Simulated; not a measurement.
# B2C2H2F, B3LYP5: a self-consistent calculation at fixed positions

Program: an electronic-structure code (development build), plane waves with its own PAW datasets. The system is an isolated atom, molecule or cluster in a periodic box.

## Input

Lengths are in Å, energies in eV and positions fractional. Keys for the starting density, mixing and convergence are left out.

```yaml
crystal:
  lattice:
    - [12.105436, 0.0, 0.0]
    - [0.0, 11.670866, 0.0]
    - [0.0, 0.0, 10.4464]
  atoms:
    - { symbol: B, position: [0.648567317, 0.53559899, 0.45280719], spin: 1.0 }
    - { symbol: C, position: [0.564821316, 0.431398351, 0.492287392] }
    - { symbol: C, position: [0.448118905, 0.479378306, 0.51371378] }
    - { symbol: B, position: [0.351432683, 0.521362688, 0.527595057] }
    - { symbol: H, position: [0.609095378, 0.627897155, 0.444860483] }
    - { symbol: F, position: [0.598378559, 0.378279185, 0.590229915] }
    - { symbol: H, position: [0.560167093, 0.372102845, 0.409770085] }
kpoints:
  mp_grid: { grid: [1, 1, 1], shift: [0, 0, 0] }
magnetization:
  spin_polarized: true
scf:
  occupations: { method: fermi_dirac, width: 0.0377 }
hamiltonian:
  pseudopotentials: { kind: paw }
  xc: b3lyp5
basis:
  ecutwfc: 420
```

## Result

- Free energy: -1647.4842 eV per cell, -235.3549 eV per atom (its zero depends on the PAW datasets)
- Valence electrons: 23
- k-points at the start of the run: 1
- Spin: collinear
- Total spin moment of the cell: about -1.0 μB

Electrons near each atom are the smooth valence density's integral over a sphere (radii in Å: B 1.15, C 1.06, H 0.66, F 0.96). The spheres may overlap, only waves up to 11 Å⁻¹ are summed, and the values aren't ionic charges. The spin moments are the program's own, from other spheres that don't overlap.

| Atom | Electrons | Spin moment, μB |
|---|---|---|
| B 1 | 2.76 | 0.09 |
| C 2 | 5.22 | 0.00 |
| C 3 | 4.21 | -0.14 |
| B 4 | 3.14 | -0.21 |
| H 5 | 0.80 | 0.02 |
| F 6 | 6.98 | 0.00 |
| H 7 | 0.87 | 0.00 |

Long-wave Fourier components of the smooth valence density, as its integral over the cell times exp(-iG·r), in electrons:

| h k l | d, Å | Re | Im |
|---|---|---|---|
| 1 0 0 | 12.105 | -17.8 | 5.12 |
| 0 1 0 | 11.671 | -19.2 | -5.90 |
| 0 0 1 | 10.446 | -20.5 | 2.78 |
| 1 1 0 | 8.402 | 17.6 | 1.79 |
| 1 -1 0 | 8.402 | 12.0 | -8.70 |
| 1 0 1 | 7.909 | 15.3 | -6.58 |
| 1 0 -1 | 7.909 | 16.5 | -1.97 |
| 0 1 1 | 7.784 | 19.7 | 3.00 |
| 0 1 -1 | 7.784 | 14.6 | 6.95 |
| 1 1 1 | 6.547 | -17.4 | 1.70 |
| 1 1 -1 | 6.547 | -13.9 | -4.87 |
| 1 -1 1 | 6.547 | -8.80 | 7.36 |
| 1 -1 -1 | 6.547 | -13.1 | 7.29 |
| 2 0 0 | 6.053 | 6.78 | -7.82 |

This state isn't known to be the ground state.
